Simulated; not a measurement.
# TaF3, PBE: a self-consistent calculation at fixed positions

Program: an electronic-structure code (development build), plane waves with its own PAW datasets. The cell matches entry 2311073 of the Crystallography Open Database, at 1.036 times its volume per atom.

## Input

Lengths are in Å, energies in eV and positions fractional. Keys for the starting density, mixing and convergence are left out.

```yaml
crystal:
  lattice:
    - [3.947713, 0.0, 0.0]
    - [0.0, 3.947713, 0.0]
    - [0.0, 0.0, 3.947713]
  atoms:
    - { symbol: Ta, position: [0.0, 0.0, 0.0] }
    - { symbol: F, position: [0.5, 0.0, 0.0] }
    - { symbol: F, position: [0.0, 0.5, 0.0] }
    - { symbol: F, position: [0.0, 0.0, 0.5] }
kpoints:
  mp_grid: { grid: [5, 5, 5], shift: [0.0, 0.0, 0.0] }
magnetization:
  spin_polarized: false
scf:
  occupations: { method: fermi_dirac }
  lower_state_search: "off"
hamiltonian:
  pseudopotentials: { kind: paw }
  xc: pbe
basis:
  ecutwfc: 420
```

## Result

- Free energy: -12358.1500 eV per cell, -3089.5375 eV per atom (its zero depends on the PAW datasets)
- Energy extrapolated to zero smearing: -12358.1081 eV per cell
- Valence electrons: 34
- k-points at the start of the run: 10
- Spin: not polarised

Electrons near each atom are the smooth valence density's integral over a sphere (radii in Å: Ta 1.40, F 0.96). The spheres may overlap, only waves up to 11 Å⁻¹ are summed, and the values aren't ionic charges.

| Atom | Electrons |
|---|---|
| Ta 1 | 12.04 |
| F 2 | 6.82 |
| F 3 | 6.82 |
| F 4 | 6.82 |

Long-wave Fourier components of the smooth valence density, as its integral over the cell times exp(-iG·r), in electrons:

| h k l | d, Å | Re | Im |
|---|---|---|---|
| 0 0 1 | 3.948 | 14.5 | 0.00 |
| 0 1 0 | 3.948 | 14.5 | 0.00 |
| 1 0 0 | 3.948 | 14.5 | 0.00 |
| 0 1 1 | 2.792 | 0.83 | 0.00 |
| 0 1 -1 | 2.792 | 0.83 | 0.00 |
| 1 0 1 | 2.792 | 0.83 | 0.00 |
| 1 0 -1 | 2.792 | 0.83 | 0.00 |
| 1 1 0 | 2.792 | 0.83 | 0.00 |
| 1 -1 0 | 2.792 | 0.83 | 0.00 |
| 1 1 1 | 2.279 | -9.00 | 0.00 |
| 1 1 -1 | 2.279 | -9.00 | 0.00 |
| 1 -1 1 | 2.279 | -9.00 | 0.00 |
| 1 -1 -1 | 2.279 | -9.00 | 0.00 |
| 0 0 2 | 1.974 | 15.3 | 0.00 |

This state isn't known to be the ground state.
